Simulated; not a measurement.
# Te2OsH6, PBE with spin-orbit coupling: a self-consistent calculation at fixed positions

Program: an electronic-structure code (development build), plane waves with its own PAW datasets. The cell is a known structure type with other elements put in, at an estimated volume. It was generated, and needn't be a real material.

## Input

Lengths are in Å, energies in eV and positions fractional. Keys for the starting density, mixing and convergence are left out.

```yaml
crystal:
  lattice:
    - [6.300574, 0.0, 0.0]
    - [-3.150287, 5.456461, 0.0]
    - [0.0, 0.0, 3.192005]
  atoms:
    - { symbol: Te, position: [0.3333, 0.6667, 0.0] }
    - { symbol: Te, position: [0.6667, 0.3333, 0.0] }
    - { symbol: Os, position: [0.0, 0.0, 0.5] }
    - { symbol: H, position: [0.6126, 0.0, 0.5] }
    - { symbol: H, position: [0.3874, 0.3874, 0.5] }
    - { symbol: H, position: [0.0, 0.6126, 0.5] }
    - { symbol: H, position: [0.2386, 0.0, 0.0] }
    - { symbol: H, position: [0.7614, 0.7614, 0.0] }
    - { symbol: H, position: [0.0, 0.2386, 0.0] }
kpoints:
  mp_grid: { grid: [4, 4, 6], shift: [0.0, 0.0, 0.0] }
magnetization:
  noncollinear: true
  spin_orbit: true
scf:
  occupations: { method: fermi_dirac }
hamiltonian:
  pseudopotentials: { kind: paw_fr }
  xc: pbe
basis:
  ecutwfc: 420
```

## Result

- Free energy: -25464.7880 eV per cell, -2829.4209 eV per atom (its zero depends on the PAW datasets)
- Energy extrapolated to zero smearing: -25464.6988 eV per cell
- Valence electrons: 54
- k-points at the start of the run: 28
- Spin: spinor wavefunctions, with every site's spin moment under 0.01 μB

Electrons near each atom are the smooth valence density's integral over a sphere (radii in Å: Te 1.40, Os 1.40, H 0.66). The spheres may overlap, only waves up to 11 Å⁻¹ are summed, and the values aren't ionic charges.

| Atom | Electrons |
|---|---|
| Te 1 | 13.86 |
| Te 2 | 13.86 |
| Os 3 | 14.25 |
| H 4 | 0.50 |
| H 5 | 0.50 |
| H 6 | 0.50 |
| H 7 | 0.54 |
| H 8 | 0.54 |
| H 9 | 0.54 |

Long-wave Fourier components of the smooth valence density, as its integral over the cell times exp(-iG·r), in electrons:

| h k l | d, Å | Re | Im |
|---|---|---|---|
| 0 1 0 | 5.457 | 0.60 | 0.00 |
| 1 0 0 | 5.457 | 0.60 | 0.00 |
| 1 -1 0 | 5.457 | 0.59 | 0.00 |
| 0 0 1 | 3.192 | 10.0 | 0.00 |
| 1 1 0 | 3.150 | 27.3 | 0.32 |
| 1 -2 0 | 3.150 | 27.3 | 0.32 |
| 2 -1 0 | 3.150 | 27.3 | -0.32 |
| 0 1 1 | 2.755 | -15.8 | 0.00 |
| 0 1 -1 | 2.755 | -15.8 | 0.00 |
| 1 0 1 | 2.755 | -15.8 | 0.00 |
| 1 0 -1 | 2.755 | -15.8 | 0.00 |
| 1 -1 1 | 2.755 | -15.8 | 0.00 |
| 1 -1 -1 | 2.755 | -15.8 | 0.00 |
| 0 2 0 | 2.728 | -0.29 | 0.00 |

This state isn't known to be the ground state.
